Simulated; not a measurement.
# Br8V2, r2SCAN: a self-consistent calculation at fixed positions

Program: an electronic-structure code (development build), plane waves with its own PAW datasets. The cell is a known structure type with other elements put in, at an estimated volume. It was generated, and needn't be a real material.

## Input

Lengths are in Å, energies in eV and positions fractional. Keys for the starting density, mixing and convergence are left out.

```yaml
crystal:
  lattice:
    - [0.0, 7.12812069, 0.0]
    - [4.09708679, -3.56406034, 4.62133719]
    - [4.40692969, 3.56406034, -4.62133719]
  atoms:
    - { symbol: Br, position: [0.66734, 0.19182, 0.85714] }
    - { symbol: Br, position: [0.33266, 0.80818, 0.14286] }
    - { symbol: Br, position: [0.26673, 0.7441, 0.69806] }
    - { symbol: Br, position: [0.22069, 0.2559, 0.30194] }
    - { symbol: Br, position: [0.73327, 0.2559, 0.30194] }
    - { symbol: Br, position: [0.77931, 0.7441, 0.69806] }
    - { symbol: Br, position: [0.2132, 0.24133, 0.81493] }
    - { symbol: Br, position: [0.7868, 0.75867, 0.18507] }
    - { symbol: V, position: [0.22198, 0.0, 0.0] }
    - { symbol: V, position: [0.77802, 0.0, 0.0] }
kpoints:
  mp_grid: { grid: [3, 3, 3], shift: [0.0, 0.5, 0.0] }
magnetization:
  spin_polarized: false
scf:
  occupations: { method: gaussian, width: 0.0103 }
  lower_state_search: "off"
hamiltonian:
  pseudopotentials: { kind: paw }
  xc: r2scan
basis:
  ecutwfc: 500
```

## Result

- Free energy: -28185.2854 eV per cell, -2818.5285 eV per atom (its zero depends on the PAW datasets)
- Energy extrapolated to zero smearing: -28185.2854 eV per cell
- Valence electrons: 82
- k-points at the start of the run: 10
- Spin: not polarised

Electrons near each atom are the smooth valence density's integral over a sphere (radii in Å: Br 1.40, V 1.40). The spheres may overlap, only waves up to 11 Å⁻¹ are summed, and the values aren't ionic charges.

| Atom | Electrons |
|---|---|
| Br 1 | 6.14 |
| Br 2 | 6.14 |
| Br 3 | 6.07 |
| Br 4 | 6.07 |
| Br 5 | 6.07 |
| Br 6 | 6.07 |
| Br 7 | 6.08 |
| Br 8 | 6.08 |
| V 9 | 12.14 |
| V 10 | 12.14 |

Long-wave Fourier components of the smooth valence density, as its integral over the cell times exp(-iG·r), in electrons:

| h k l | d, Å | Re | Im |
|---|---|---|---|
| 0 0 1 | 6.363 | 27.1 | 0.00 |
| 0 1 0 | 6.154 | 26.5 | 0.00 |
| 1 0 0 | 5.644 | 1.83 | 0.00 |
| 1 -1 1 | 5.644 | 1.83 | 0.00 |
| 1 0 1 | 5.462 | 3.55 | 0.00 |
| 1 -1 0 | 5.462 | 3.55 | 0.00 |
| 0 1 -1 | 4.621 | 25.6 | 0.00 |
| 0 1 1 | 4.250 | 19.7 | 0.00 |
| 1 0 -1 | 3.566 | -0.24 | 0.00 |
| 1 -1 2 | 3.566 | -0.24 | 0.00 |
| 2 -1 1 | 3.564 | -16.9 | 0.00 |
| 1 1 0 | 3.491 | 0.88 | 0.00 |
| 1 -2 1 | 3.491 | 0.88 | 0.00 |
| 1 0 2 | 3.429 | 1.34 | 0.00 |

This state isn't known to be the ground state.
